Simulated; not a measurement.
# F8Li4Cs4, r2SCAN: a self-consistent calculation at fixed positions

Program: an electronic-structure code (development build), plane waves with its own PAW datasets. The cell is a known structure type with other elements put in, at an estimated volume, with no exact symmetry. It was generated, and needn't be a real material.

## Input

Lengths are in Å, energies in eV and positions fractional. Keys for the starting density, mixing and convergence are left out.

```yaml
crystal:
  lattice:
    - [5.99834944, -0.22245273, -0.08380014]
    - [3.21459473, -5.65884051, -0.18591355]
    - [0.22946163, -0.2066703, -7.98071634]
  atoms:
    - { symbol: F, position: [0.656607, 0.679266, 0.745543] }
    - { symbol: F, position: [0.347398, 0.330604, 0.244709] }
    - { symbol: Li, position: [0.453756, 0.585714, 0.641126] }
    - { symbol: Li, position: [0.961814, 0.580315, 0.861277] }
    - { symbol: Li, position: [0.538874, 0.41437, 0.362917] }
    - { symbol: Li, position: [0.03642, 0.429744, 0.139026] }
    - { symbol: Cs, position: [0.660226, 0.182565, 0.922843] }
    - { symbol: Cs, position: [0.168093, 0.176411, 0.571544] }
    - { symbol: Cs, position: [0.346673, 0.819837, 0.068857] }
    - { symbol: Cs, position: [0.847106, 0.819801, 0.419904] }
    - { symbol: F, position: [0.157696, 0.70238, 0.749155] }
    - { symbol: F, position: [0.845302, 0.306528, 0.246997] }
    - { symbol: F, position: [0.591619, 0.297243, 0.575476] }
    - { symbol: F, position: [0.114937, 0.290644, 0.925053] }
    - { symbol: F, position: [0.407063, 0.703321, 0.4211] }
    - { symbol: F, position: [0.892085, 0.699705, 0.076371] }
kpoints:
  mp_grid: { grid: [4, 3, 3], shift: [0.0, 0.5, 0.0] }
magnetization:
  spin_polarized: false
scf:
  occupations: { method: cold, width: 0.0282 }
  lower_state_search: "off"
hamiltonian:
  pseudopotentials: { kind: paw }
  xc: r2scan
basis:
  ecutwfc: 500
```

## Result

- Free energy: -30066.5460 eV per cell, -1879.1591 eV per atom (its zero depends on the PAW datasets)
- Energy extrapolated to zero smearing: -30066.5460 eV per cell
- Valence electrons: 104
- k-points at the start of the run: 19
- Spin: not polarised

Electrons near each atom are the smooth valence density's integral over a sphere (radii in Å: F 0.96, Li 1.40, Cs 1.40). The spheres may overlap, only waves up to 11 Å⁻¹ are summed, and the values aren't ionic charges.

| Atom | Electrons |
|---|---|
| F 1 | 6.74 |
| F 2 | 6.74 |
| Li 3 | 5.06 |
| Li 4 | 4.80 |
| Li 5 | 5.09 |
| Li 6 | 5.45 |
| Cs 7 | 6.71 |
| Cs 8 | 6.70 |
| Cs 9 | 6.71 |
| Cs 10 | 6.70 |
| F 11 | 6.75 |
| F 12 | 6.74 |
| F 13 | 6.78 |
| F 14 | 6.78 |
| F 15 | 6.78 |
| F 16 | 6.80 |

Long-wave Fourier components of the smooth valence density, as its integral over the cell times exp(-iG·r), in electrons:

| h k l | d, Å | Re | Im |
|---|---|---|---|
| 0 0 1 | 7.969 | 0.32 | -0.17 |
| 0 1 0 | 5.531 | -16.0 | 0.36 |
| 1 1 0 | 5.432 | 0.86 | 0.15 |
| 1 0 0 | 5.105 | -1.27 | -0.49 |
| 0 1 1 | 4.653 | -7.11 | 0.65 |
| 1 1 1 | 4.620 | -13.1 | -0.10 |
| 0 1 -1 | 4.441 | 6.92 | -1.28 |
| 1 1 -1 | 4.367 | -14.8 | -0.40 |
| 1 0 1 | 4.321 | 14.8 | -0.38 |
| 1 0 -1 | 4.278 | 13.1 | 0.39 |
| 0 0 2 | 3.985 | -1.17 | -0.39 |
| 0 1 2 | 3.312 | 9.99 | 0.16 |
| 1 1 2 | 3.310 | -2.38 | 0.30 |
| 1 2 0 | 3.248 | 1.97 | -0.58 |

This state isn't known to be the ground state.
